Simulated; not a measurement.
# EuTb, PBE: a self-consistent calculation at fixed positions

Program: an electronic-structure code (development build), plane waves with its own PAW datasets. The cell is a known structure type with other elements put in, then strained and with its atoms displaced. It was generated, and needn't be a real material.

## Input

Lengths are in Å, energies in eV and positions fractional. Keys for the starting density, mixing and convergence are left out.

```yaml
crystal:
  lattice:
    - [4.427669, 0.027197, -0.130761]
    - [0.027197, 4.171539, 0.062483]
    - [-0.130761, 0.062483, 4.263657]
  atoms:
    - { symbol: Eu, position: [0.968492, 0.069199, 0.961932], spin: 7.0 }
    - { symbol: Tb, position: [0.445013, 0.556245, 0.575327], spin: -6.0 }
kpoints:
  mp_grid: { grid: [4, 4, 4], shift: [0.5, 0.0, 0.0] }
magnetization:
  spin_polarized: true
scf:
  occupations: { method: fermi_dirac }
hamiltonian:
  pseudopotentials: { kind: paw }
  xc: pbe
basis:
  ecutwfc: 420
```

## Result

- Free energy: -18709.8088 eV per cell, -9354.9044 eV per atom (its zero depends on the PAW datasets)
- Energy extrapolated to zero smearing: -18709.6758 eV per cell
- Valence electrons: 36
- k-points at the start of the run: 32
- Spin: collinear
- Total spin moment of the cell: about 1.4 μB

Electrons near each atom are the smooth valence density's integral over a sphere (radii in Å: Eu 1.40, Tb 1.40). The spheres may overlap, only waves up to 11 Å⁻¹ are summed, and the values aren't ionic charges. The spin moments are the program's own, from other spheres that don't overlap.

| Atom | Electrons | Spin moment, μB |
|---|---|---|
| Eu 1 | 14.80 | 6.86 |
| Tb 2 | 16.70 | -5.68 |

Long-wave Fourier components of the smooth valence density, as its integral over the cell times exp(-iG·r), in electrons:

| h k l | d, Å | Re | Im |
|---|---|---|---|
| 1 0 0 | 4.421 | -1.31 | -2.44 |
| 0 0 1 | 4.256 | -0.70 | 9.44 |
| 0 1 0 | 4.170 | -2.17 | -0.26 |
| 1 0 -1 | 3.163 | 18.2 | 8.31 |
| 1 1 0 | 3.055 | 21.2 | -2.39 |
| 0 1 1 | 3.025 | 17.4 | -10.4 |
| 1 -1 0 | 3.013 | 16.6 | 13.1 |
| 1 0 1 | 2.978 | 20.1 | 2.61 |
| 0 1 -1 | 2.935 | 18.7 | -4.57 |
| 1 -1 -1 | 2.535 | 3.71 | -6.07 |
| 1 1 -1 | 2.505 | -1.63 | -8.17 |
| 1 1 1 | 2.459 | -0.67 | 4.54 |
| 1 -1 1 | 2.389 | -4.28 | 3.78 |
| 2 0 0 | 2.211 | 13.3 | 8.35 |

This state isn't known to be the ground state. An open f shell has many self-consistent states, and a run often ends in a higher one.
